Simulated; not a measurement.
# Co2Se8Sn2Cu4S, a composed functional: a self-consistent calculation at fixed positions

Program: an electronic-structure code (development build), plane waves with its own PAW datasets. The cell is a crystal's, with a point defect. It was generated, and needn't be a real material.

## Input

Lengths are in Å, energies in eV and positions fractional. Keys for the starting density, mixing and convergence are left out.

```yaml
crystal:
  lattice:
    - [-2.97788, 2.994355, 5.949776]
    - [6.03195, 0.066877, 0.004665]
    - [3.111633, 8.608738, -5.695273]
  atoms:
    - { symbol: Co, position: [0.988581, 0.988345, 0.000513] }
    - { symbol: Co, position: [0.507964, 0.043318, 0.5015] }
    - { symbol: Se, position: [0.289414, 0.376682, 0.056709] }
    - { symbol: Se, position: [0.817452, 0.38637, 0.542164] }
    - { symbol: Se, position: [0.171698, 0.11122, 0.438771] }
    - { symbol: Se, position: [0.670379, 0.10188, 0.948917] }
    - { symbol: Se, position: [0.102626, 0.897606, 0.814233] }
    - { symbol: Se, position: [0.574622, 0.893585, 0.323035] }
    - { symbol: Se, position: [0.417141, 0.632692, 0.679673] }
    - { symbol: Se, position: [0.918458, 0.648863, 0.172964] }
    - { symbol: Sn, position: [0.281122, 0.515009, 0.243833] }
    - { symbol: Sn, position: [0.744106, 0.508754, 0.754763] }
    - { symbol: Cu, position: [0.132955, 0.250449, 0.639616] }
    - { symbol: Cu, position: [0.614608, 0.22769, 0.132591] }
    - { symbol: Cu, position: [0.415287, 0.759937, 0.879008] }
    - { symbol: Cu, position: [0.886226, 0.737351, 0.382932] }
    - { symbol: S, position: [0.469393, 0.542146, 0.488789] }
kpoints:
  mp_grid: { grid: [3, 4, 2], shift: [0.0, 0.0, 0.0] }
magnetization:
  spin_polarized: false
scf:
  occupations: { method: gaussian, width: 0.1263 }
  lower_state_search: "off"
hamiltonian:
  pseudopotentials: { kind: paw }
  xc: { exchange: r2scan, correlation: pbe }
basis:
  ecutwfc: 500
```

## Result

- Free energy: -93584.0503 eV per cell, -5504.9441 eV per atom (its zero depends on the PAW datasets)
- Energy extrapolated to zero smearing: -93583.9902 eV per cell
- Valence electrons: 272
- k-points at the start of the run: 14
- Spin: not polarised

Electrons near each atom are the smooth valence density's integral over a sphere (radii in Å: Co 1.39, Se 1.40, Sn 1.40, Cu 1.40, S 1.32). The spheres may overlap, only waves up to 11 Å⁻¹ are summed, and the values aren't ionic charges.

| Atom | Electrons |
|---|---|
| Co 1 | 16.30 |
| Co 2 | 16.28 |
| Se 3 | 15.14 |
| Se 4 | 15.12 |
| Se 5 | 15.07 |
| Se 6 | 15.13 |
| Se 7 | 15.01 |
| Se 8 | 15.21 |
| Se 9 | 15.15 |
| Se 10 | 15.04 |
| Sn 11 | 12.19 |
| Sn 12 | 12.05 |
| Cu 13 | 18.43 |
| Cu 14 | 18.32 |
| Cu 15 | 18.45 |
| Cu 16 | 18.52 |
| S 17 | 5.39 |

Long-wave Fourier components of the smooth valence density, as its integral over the cell times exp(-iG·r), in electrons:

| h k l | d, Å | Re | Im |
|---|---|---|---|
| 0 0 1 | 10.225 | -4.61 | -1.05 |
| 1 0 0 | 6.633 | -9.89 | -0.86 |
| 1 0 -1 | 5.884 | -20.7 | 1.14 |
| 0 1 0 | 5.369 | 10.8 | 2.33 |
| 1 -1 -1 | 5.365 | 10.3 | 4.70 |
| 1 0 1 | 5.292 | 16.2 | -0.49 |
| 0 1 1 | 5.288 | 8.57 | 3.56 |
| 1 -1 0 | 5.193 | 5.59 | 0.31 |
| 0 0 2 | 5.112 | 19.1 | 1.03 |
| 1 -1 -2 | 4.405 | -2.82 | -0.04 |
| 0 1 -1 | 4.354 | 8.35 | 3.84 |
| 1 0 -2 | 4.297 | 4.98 | 9.65 |
| 0 1 2 | 4.227 | -20.1 | 4.57 |
| 1 -1 1 | 4.133 | -18.6 | 8.66 |

This state isn't known to be the ground state.
